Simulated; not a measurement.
# Si2Cu2Lu2, PBE: a self-consistent calculation at fixed positions

Program: an electronic-structure code (development build), plane waves with its own PAW datasets. The cell is strained, with displaced atoms. It was generated, and needn't be a real material.

## Input

Lengths are in Å, energies in eV and positions fractional. Keys for the starting density, mixing and convergence are left out.

```yaml
crystal:
  lattice:
    - [2.079527, 3.587306, 0.002863]
    - [-2.089769, 3.593219, 0.021222]
    - [-0.031294, 0.023703, 7.02369]
  atoms:
    - { symbol: Si, position: [0.338482, 0.302214, 0.764734] }
    - { symbol: Si, position: [0.642181, 0.755428, 0.225295] }
    - { symbol: Cu, position: [0.299089, 0.337684, 0.274747] }
    - { symbol: Cu, position: [0.662625, 0.680523, 0.748027] }
    - { symbol: Lu, position: [0.997435, 0.981847, 0.985095] }
    - { symbol: Lu, position: [0.945302, 0.025509, 0.515875] }
kpoints:
  mp_grid: { grid: [5, 5, 3], shift: [0.5, 0.5, 0.5] }
magnetization:
  spin_polarized: false
scf:
  occupations: { method: fermi_dirac }
  lower_state_search: "off"
hamiltonian:
  pseudopotentials: { kind: paw }
  xc: pbe
basis:
  ecutwfc: 420
```

## Result

- Free energy: -43989.6161 eV per cell, -7331.6027 eV per atom (its zero depends on the PAW datasets)
- Energy extrapolated to zero smearing: -43989.5768 eV per cell
- Valence electrons: 96
- k-points at the start of the run: 38
- Spin: not polarised

Electrons near each atom are the smooth valence density's integral over a sphere (radii in Å: Si 1.40, Cu 1.40, Lu 1.40). The spheres may overlap, only waves up to 11 Å⁻¹ are summed, and the values aren't ionic charges.

| Atom | Electrons |
|---|---|
| Si 1 | 3.62 |
| Si 2 | 3.58 |
| Cu 3 | 18.82 |
| Cu 4 | 18.89 |
| Lu 5 | 23.01 |
| Lu 6 | 22.92 |

Long-wave Fourier components of the smooth valence density, as the integral over the cell of the density times exp(-iG·r), in electrons:

| h k l | d, Å | Re | Im |
|---|---|---|---|
| 0 0 1 | 7.023 | -2.18 | 4.66 |
| 0 1 0 | 3.610 | 22.2 | 0.07 |
| 1 0 0 | 3.601 | 21.7 | 4.99 |
| 1 1 0 | 3.590 | 15.9 | 5.05 |
| 0 0 2 | 3.512 | 3.23 | 3.95 |
| 0 1 1 | 3.225 | -22.1 | 11.1 |
| 1 0 -1 | 3.210 | 27.1 | -3.72 |
| 1 1 1 | 3.205 | 22.9 | 2.45 |
| 1 0 1 | 3.199 | -23.7 | -3.43 |
| 0 1 -1 | 3.196 | 24.9 | 2.43 |
| 1 1 -1 | 3.188 | -19.8 | -7.56 |
| 0 1 2 | 2.531 | 45.4 | -4.13 |
| 1 0 -2 | 2.519 | 35.2 | 7.04 |
| 1 1 2 | 2.519 | 42.7 | 3.49 |

This state isn't known to be the ground state.
